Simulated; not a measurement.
# Cs2Ni2Bi6, PBE: a self-consistent calculation at fixed positions

Program: an electronic-structure code (development build), plane waves with its own PAW datasets. The cell is a known structure type with other elements put in, then strained and with its atoms displaced. It was generated, and needn't be a real material.

## Input

Lengths are in Å, energies in eV and positions fractional. Keys for the starting density, mixing and convergence are left out.

```yaml
crystal:
  lattice:
    - [7.306974, -0.135042, 0.283586]
    - [-3.770437, 6.492507, -0.065951]
    - [0.237573, 0.073365, 6.331373]
  atoms:
    - { symbol: Cs, position: [0.350633, 0.688975, 0.750357] }
    - { symbol: Cs, position: [0.682674, 0.375604, 0.247789] }
    - { symbol: Ni, position: [0.01409, 0.042876, 0.017275] }
    - { symbol: Ni, position: [0.009118, 0.998377, 0.500889] }
    - { symbol: Bi, position: [0.155864, 0.274657, 0.277494] }
    - { symbol: Bi, position: [0.850702, 0.159783, 0.786645] }
    - { symbol: Bi, position: [0.663066, 0.824941, 0.235847] }
    - { symbol: Bi, position: [0.850339, 0.702843, 0.734185] }
    - { symbol: Bi, position: [0.160338, 0.837459, 0.277443] }
    - { symbol: Bi, position: [0.340895, 0.167423, 0.728168] }
kpoints:
  mp_grid: { grid: [3, 3, 3], shift: [0.0, 0.5, 0.5] }
magnetization:
  spin_polarized: false
scf:
  occupations: { method: fermi_dirac }
  lower_state_search: "off"
hamiltonian:
  pseudopotentials: { kind: paw }
  xc: pbe
basis:
  ecutwfc: 420
```

## Result

- Free energy: -97398.4588 eV per cell, -9739.8459 eV per atom (its zero depends on the PAW datasets)
- Energy extrapolated to zero smearing: -97398.3795 eV per cell
- Valence electrons: 144
- k-points at the start of the run: 14
- Spin: not polarised

Electrons near each atom are the smooth valence density's integral over a sphere (radii in Å: Cs 1.40, Ni 1.38, Bi 1.40). The spheres may overlap, only waves up to 11 Å⁻¹ are summed, and the values aren't ionic charges.

| Atom | Electrons |
|---|---|
| Cs 1 | 6.73 |
| Cs 2 | 6.74 |
| Ni 3 | 18.16 |
| Ni 4 | 18.37 |
| Bi 5 | 13.15 |
| Bi 6 | 12.92 |
| Bi 7 | 12.87 |
| Bi 8 | 12.91 |
| Bi 9 | 12.91 |
| Bi 10 | 12.88 |

Long-wave Fourier components of the smooth valence density, as its integral over the cell times exp(-iG·r), in electrons:

| h k l | d, Å | Re | Im |
|---|---|---|---|
| 1 -1 0 | 6.444 | 46.8 | -0.25 |
| 0 1 0 | 6.420 | 45.6 | -2.77 |
| 0 0 1 | 6.316 | -3.33 | -1.78 |
| 1 0 0 | 6.237 | 42.0 | -2.34 |
| 1 -1 1 | 4.640 | 3.52 | 5.90 |
| 1 0 1 | 4.622 | -9.16 | 4.20 |
| 0 1 1 | 4.561 | 7.14 | -5.90 |
| 0 1 -1 | 4.446 | -7.24 | -4.26 |
| 1 -1 -1 | 4.391 | -8.81 | 13.1 |
| 1 0 -1 | 4.274 | 7.02 | 7.50 |
| 1 -2 0 | 3.753 | 19.8 | 10.4 |
| 2 -1 0 | 3.644 | 18.8 | -0.23 |
| 1 1 0 | 3.631 | 18.8 | -9.94 |
| 2 -1 1 | 3.267 | -7.46 | 3.18 |

This state isn't known to be the ground state.
